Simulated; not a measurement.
# Sr2O12B4Sn2Pt2Si2Lu, r2SCAN: a self-consistent calculation at fixed positions

Program: an electronic-structure code (development build), plane waves with its own PAW datasets. The cell is a stack of two films. It was generated, and needn't be a real material.

## Input

Lengths are in Å, energies in eV and positions fractional. Keys for the starting density, mixing and convergence are left out.

```yaml
crystal:
  lattice:
    - [6.09908, 0.020659, -0.026569]
    - [1.719595, -4.197425, 0.072585]
    - [-0.060494, -0.26165, 13.816542]
  atoms:
    - { symbol: Sr, position: [0.301696, 0.793837, 0.051368] }
    - { symbol: Sr, position: [0.159715, 0.37689, 0.405412] }
    - { symbol: O, position: [0.993437, 0.269871, 0.213812] }
    - { symbol: O, position: [0.769638, 0.856999, 0.558297] }
    - { symbol: O, position: [0.012212, 0.691614, 0.163065] }
    - { symbol: O, position: [0.84603, 0.276688, 0.503715] }
    - { symbol: O, position: [0.067634, 0.360997, 0.039315] }
    - { symbol: O, position: [0.909299, 0.913361, 0.381465] }
    - { symbol: O, position: [0.485474, 0.847132, 0.232237] }
    - { symbol: O, position: [0.328072, 0.469856, 0.581817] }
    - { symbol: O, position: [0.452814, 0.463503, 0.281408] }
    - { symbol: O, position: [0.291091, 0.022426, 0.62921] }
    - { symbol: O, position: [0.584484, 0.219785, 0.072583] }
    - { symbol: O, position: [0.386325, 0.798723, 0.391624] }
    - { symbol: B, position: [0.075029, 0.426741, 0.135934] }
    - { symbol: B, position: [0.877246, 0.994346, 0.47844] }
    - { symbol: B, position: [0.42474, 0.71331, 0.310021] }
    - { symbol: B, position: [0.211709, 0.345666, 0.642999] }
    - { symbol: Sn, position: [0.746389, 0.078156, 0.229734] }
    - { symbol: Sn, position: [0.564266, 0.648712, 0.56881] }
    - { symbol: Pt, position: [0.383631, 0.326034, 0.928286] }
    - { symbol: Pt, position: [0.249671, 0.875868, 0.80505] }
    - { symbol: Si, position: [0.012529, 0.528104, 0.832021] }
    - { symbol: Si, position: [0.618897, 0.69899, 0.899054] }
    - { symbol: Lu, position: [0.680101, 0.184643, 0.748368] }
kpoints:
  mp_grid: { grid: [3, 4, 2], shift: [0.0, 0.5, 0.0] }
magnetization:
  spin_polarized: false
scf:
  occupations: { method: gaussian, width: 0.1415 }
  lower_state_search: "off"
hamiltonian:
  pseudopotentials: { kind: paw }
  xc: r2scan
basis:
  ecutwfc: 500
```

## Result

- Free energy: -67734.4669 eV per cell, -2709.3787 eV per atom (its zero depends on the PAW datasets)
- Energy extrapolated to zero smearing: -67734.4266 eV per cell
- Valence electrons: 201
- k-points at the start of the run: 12
- Spin: not polarised

Electrons near each atom are the smooth valence density's integral over a sphere (radii in Å: Sr 1.40, O 0.95, B 1.15, Sn 1.40, Pt 1.40, Si 1.40, Lu 1.40). The spheres may overlap, only waves up to 11 Å⁻¹ are summed, and the values aren't ionic charges.

| Atom | Electrons |
|---|---|
| Sr 1 | 8.21 |
| Sr 2 | 8.08 |
| O 3 | 5.84 |
| O 4 | 5.89 |
| O 5 | 6.11 |
| O 6 | 6.00 |
| O 7 | 5.83 |
| O 8 | 5.87 |
| O 9 | 5.88 |
| O 10 | 5.98 |
| O 11 | 6.14 |
| O 12 | 5.86 |
| O 13 | 5.52 |
| O 14 | 6.06 |
| B 15 | 5.94 |
| B 16 | 5.16 |
| B 17 | 7.56 |
| B 18 | 4.30 |
| Sn 19 | 12.15 |
| Sn 20 | 12.84 |
| Pt 21 | 17.02 |
| Pt 22 | 16.94 |
| Si 23 | 3.28 |
| Si 24 | 3.32 |
| Lu 25 | 22.67 |

Long-wave Fourier components of the smooth valence density, as its integral over the cell times exp(-iG·r), in electrons:

| h k l | d, Å | Re | Im |
|---|---|---|---|
| 0 0 1 | 13.809 | -1.40 | 9.94 |
| 0 0 2 | 6.904 | -16.3 | -1.28 |
| 1 0 0 | 5.651 | -26.2 | -7.33 |
| 1 0 -1 | 5.271 | -6.32 | 0.54 |
| 1 0 1 | 5.189 | 2.45 | -37.0 |
| 0 0 3 | 4.603 | -13.6 | 4.91 |
| 1 0 -2 | 4.422 | -14.4 | -15.5 |
| 1 0 2 | 4.325 | 19.2 | -19.2 |
| 1 1 0 | 4.215 | 22.7 | 15.3 |
| 0 1 0 | 4.201 | 8.96 | -15.3 |
| 0 1 1 | 4.062 | 8.33 | -7.71 |
| 1 1 1 | 4.056 | -4.49 | 24.6 |
| 1 1 -1 | 4.008 | -2.18 | 2.49 |
| 0 1 -1 | 3.977 | -11.9 | -20.5 |

This state isn't known to be the ground state.
